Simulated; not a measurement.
# Al6Ni4La2, PBE: a self-consistent calculation at fixed positions

Program: an electronic-structure code (development build), plane waves with its own PAW datasets. The cell matches entry 2100793 of the Crystallography Open Database, at 0.987 times its volume per atom.

## Input

Lengths are in Å, energies in eV and positions fractional. Keys for the starting density, mixing and convergence are left out.

```yaml
crystal:
  lattice:
    - [5.064248, 3.899864, 0.0]
    - [5.064248, -3.899864, 0.0]
    - [0.0, 0.0, -5.114926]
  atoms:
    - { symbol: Al, position: [0.4758, 0.9178, 0.75] }
    - { symbol: Al, position: [0.5242, 0.0822, 0.25] }
    - { symbol: Al, position: [0.9178, 0.4758, 0.25] }
    - { symbol: Al, position: [0.0822, 0.5242, 0.75] }
    - { symbol: Ni, position: [0.2003, 0.2003, 0.0] }
    - { symbol: Ni, position: [0.7997, 0.7997, 0.5] }
    - { symbol: Ni, position: [0.7997, 0.7997, 0.0] }
    - { symbol: Ni, position: [0.2003, 0.2003, 0.5] }
    - { symbol: Al, position: [0.0601, 0.9399, 0.75] }
    - { symbol: Al, position: [0.9399, 0.0601, 0.25] }
    - { symbol: La, position: [0.6538, 0.3462, 0.75] }
    - { symbol: La, position: [0.3462, 0.6538, 0.25] }
kpoints:
  mp_grid: { grid: [3, 3, 4], shift: [0.0, 0.0, 0.5] }
magnetization:
  spin_polarized: false
scf:
  occupations: { method: fermi_dirac }
  lower_state_search: "off"
hamiltonian:
  pseudopotentials: { kind: paw }
  xc: pbe
basis:
  ecutwfc: 420
```

## Result

- Free energy: -39091.6455 eV per cell, -3257.6371 eV per atom (its zero depends on the PAW datasets)
- Energy extrapolated to zero smearing: -39091.5383 eV per cell
- Valence electrons: 112
- k-points at the start of the run: 8
- Spin: not polarised

Electrons near each atom are the smooth valence density's integral over a sphere (radii in Å: Al 1.40, Ni 1.38, La 1.40). The spheres may overlap, only waves up to 11 Å⁻¹ are summed, and the values aren't ionic charges.

| Atom | Electrons |
|---|---|
| Al 1 | 2.39 |
| Al 2 | 2.39 |
| Al 3 | 2.39 |
| Al 4 | 2.39 |
| Ni 5 | 17.96 |
| Ni 6 | 17.96 |
| Ni 7 | 17.96 |
| Ni 8 | 17.96 |
| Al 9 | 2.49 |
| Al 10 | 2.49 |
| La 11 | 8.24 |
| La 12 | 8.24 |

Long-wave Fourier components of the smooth valence density, as the integral over the cell of the density times exp(-iG·r), in electrons:

| h k l | d, Å | Re | Im |
|---|---|---|---|
| 0 1 0 | 6.180 | 14.5 | 0.00 |
| 1 0 0 | 6.180 | 14.5 | 0.00 |
| 1 1 0 | 5.064 | -39.8 | 0.00 |
| 0 1 1 | 3.940 | 7.23 | 0.00 |
| 0 1 -1 | 3.940 | -7.23 | 0.00 |
| 1 0 1 | 3.940 | -7.23 | 0.00 |
| 1 0 -1 | 3.940 | 7.23 | 0.00 |
| 1 -1 0 | 3.900 | 53.9 | 0.00 |
| 1 -1 1 | 3.101 | 7.77 | 0.00 |
| 1 -1 -1 | 3.101 | -7.77 | 0.00 |
| 1 2 0 | 3.098 | -47.8 | 0.00 |
| 2 1 0 | 3.098 | -47.8 | 0.00 |
| 0 2 0 | 3.090 | -45.3 | 0.00 |
| 2 0 0 | 3.090 | -45.3 | 0.00 |

This state isn't known to be the ground state. Spin polarisation was switched off, and a magnetic state may lie much lower.
